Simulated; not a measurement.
# Se2Na2Cu2, r2SCAN +U: a self-consistent calculation at fixed positions

Program: an electronic-structure code (development build), plane waves with its own PAW datasets. The cell is strained, with displaced atoms. It was generated, and needn't be a real material.

## Input

Lengths are in Å, energies in eV and positions fractional. Keys for the starting density, mixing and convergence are left out.

```yaml
crystal:
  lattice:
    - [3.950783, 0.001335, -0.001194]
    - [0.001335, 3.948325, 0.001621]
    - [-0.001986, 0.002696, 6.572194]
  atoms:
    - { symbol: Se, position: [0.166359, 0.277448, 0.667168] }
    - { symbol: Se, position: [0.704404, 0.7351, 0.290543] }
    - { symbol: Na, position: [0.230179, 0.262735, 0.15659] }
    - { symbol: Na, position: [0.748237, 0.758417, 0.888112] }
    - { symbol: Cu, position: [0.724827, 0.300682, 0.485581] }
    - { symbol: Cu, position: [0.212486, 0.806148, 0.514019] }
kpoints:
  mp_grid: { grid: [5, 5, 3], shift: [0.5, 0.0, 0.5] }
magnetization:
  spin_polarized: true
scf:
  occupations: { method: methfessel_paxton, width: 0.1066 }
hamiltonian:
  pseudopotentials: { kind: paw }
  xc: r2scan
  hubbard:
    projectors: all-electron-ortho-atomic
    sites: [{ species: Cu, l: d, u_eff: 4.81 }]
    double_counting: amf
basis:
  ecutwfc: 500
```

## Result

- Free energy: -27198.3995 eV per cell, -4533.0666 eV per atom (its zero depends on the PAW datasets)
- Energy extrapolated to zero smearing: -27198.3995 eV per cell
- Valence electrons: 88
- k-points at the start of the run: 38
- Spin: collinear, with every site's spin moment under 0.01 μB

Electrons near each atom are the smooth valence density's integral over a sphere (radii in Å: Se 1.40, Na 1.40, Cu 1.40). The spheres may overlap, only waves up to 11 Å⁻¹ are summed, and the values aren't ionic charges.

| Atom | Electrons |
|---|---|
| Se 1 | 15.70 |
| Se 2 | 15.50 |
| Na 3 | 8.32 |
| Na 4 | 8.33 |
| Cu 5 | 19.22 |
| Cu 6 | 19.06 |

Long-wave Fourier components of the smooth valence density, as the integral over the cell of the density times exp(-iG·r), in electrons:

| h k l | d, Å | Re | Im |
|---|---|---|---|
| 0 0 1 | 6.572 | -35.7 | -3.06 |
| 1 0 0 | 3.951 | 4.84 | 1.52 |
| 0 1 0 | 3.948 | -3.05 | -0.02 |
| 1 0 -1 | 3.387 | -15.1 | -4.65 |
| 0 1 1 | 3.386 | 9.31 | 5.39 |
| 1 0 1 | 3.385 | 9.38 | 11.6 |
| 0 1 -1 | 3.383 | -7.84 | 3.54 |
| 0 0 2 | 3.286 | 12.2 | -3.89 |
| 1 1 0 | 2.794 | -4.38 | -11.5 |
| 1 -1 0 | 2.792 | 6.68 | -3.92 |
| 1 1 1 | 2.571 | -29.1 | 8.35 |
| 1 1 -1 | 2.571 | -27.0 | 4.43 |
| 1 -1 -1 | 2.571 | 27.9 | 14.9 |
| 1 -1 1 | 2.569 | 22.4 | 7.34 |

This state isn't known to be the ground state.
